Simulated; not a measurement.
# BaNiY2O5, a composed functional: a self-consistent calculation at fixed positions

Program: an electronic-structure code (development build), plane waves with its own PAW datasets. The cell matches entry 2002505 of the Crystallography Open Database, at 0.998 times its volume per atom.

## Input

Lengths are in Å, energies in eV and positions fractional. Keys for the starting density, mixing and convergence are left out.

```yaml
crystal:
  lattice:
    - [-1.87919786, 2.87965462, 5.65443191]
    - [1.87919786, -2.87965462, 5.65443191]
    - [1.87919786, 2.87965462, -5.65443191]
  atoms:
    - { symbol: Ba, position: [0.0, 0.0, 0.0] }
    - { symbol: Ni, position: [0.5, 0.5, 0.0] }
    - { symbol: "Y", position: [0.7025, 0.2025, 0.5] }
    - { symbol: "Y", position: [0.2975, 0.7975, 0.5] }
    - { symbol: O, position: [0.111, 0.3512, 0.7598] }
    - { symbol: O, position: [0.5914, 0.3512, 0.2402] }
    - { symbol: O, position: [0.889, 0.6488, 0.2402] }
    - { symbol: O, position: [0.4086, 0.6488, 0.7598] }
    - { symbol: O, position: [0.5, 0.0, 0.5] }
kpoints:
  mp_grid: { grid: [4, 5, 6], shift: [0.5, 0.5, 0.0] }
magnetization:
  spin_polarized: false
scf:
  occupations: { method: fermi_dirac, width: 0.1315 }
  lower_state_search: "off"
hamiltonian:
  pseudopotentials: { kind: paw }
  xc:
    exchange: { pbe: { weight: 1.0, kappa: 0.534, mu: 0.2786 } }
    correlation: lda
basis:
  ecutwfc: 420
```

## Result

- Free energy: -22679.2529 eV per cell, -2519.9170 eV per atom (its zero depends on the PAW datasets)
- Energy extrapolated to zero smearing: -22679.1482 eV per cell
- Valence electrons: 80
- k-points at the start of the run: 60
- Spin: not polarised

Electrons near each atom are the smooth valence density's integral over a sphere (radii in Å: Ba 1.40, Ni 1.38, Y 1.40, O 0.95). The spheres may overlap, only waves up to 11 Å⁻¹ are summed, and the values aren't ionic charges.

| Atom | Electrons |
|---|---|
| Ba 1 | 7.38 |
| Ni 2 | 18.10 |
| Y 3 | 9.04 |
| Y 4 | 9.04 |
| O 5 | 5.72 |
| O 6 | 5.72 |
| O 7 | 5.72 |
| O 8 | 5.72 |
| O 9 | 5.83 |

Long-wave Fourier components of the smooth valence density, as its integral over the cell times exp(-iG·r), in electrons:

| h k l | d, Å | Re | Im |
|---|---|---|---|
| 1 1 -1 | 5.654 | 8.36 | 0.00 |
| 0 1 -1 | 5.132 | -20.7 | 0.00 |
| 1 0 0 | 5.132 | -20.7 | 0.00 |
| 0 1 0 | 3.567 | -13.3 | 0.00 |
| 1 0 -1 | 3.567 | -13.3 | 0.00 |
| 1 2 -2 | 3.154 | -4.92 | 0.00 |
| 2 1 -1 | 3.154 | -4.92 | 0.00 |
| 0 0 1 | 3.147 | 2.74 | 0.00 |
| 1 -1 0 | 3.147 | 2.74 | 0.00 |
| 1 -1 1 | 2.880 | 13.2 | 0.00 |
| 2 2 -2 | 2.827 | 9.74 | 0.00 |
| 0 2 -1 | 2.750 | 19.3 | 0.00 |
| 1 1 0 | 2.750 | 19.3 | 0.00 |
| 1 1 -2 | 2.750 | 19.3 | 0.00 |

This state isn't known to be the ground state.
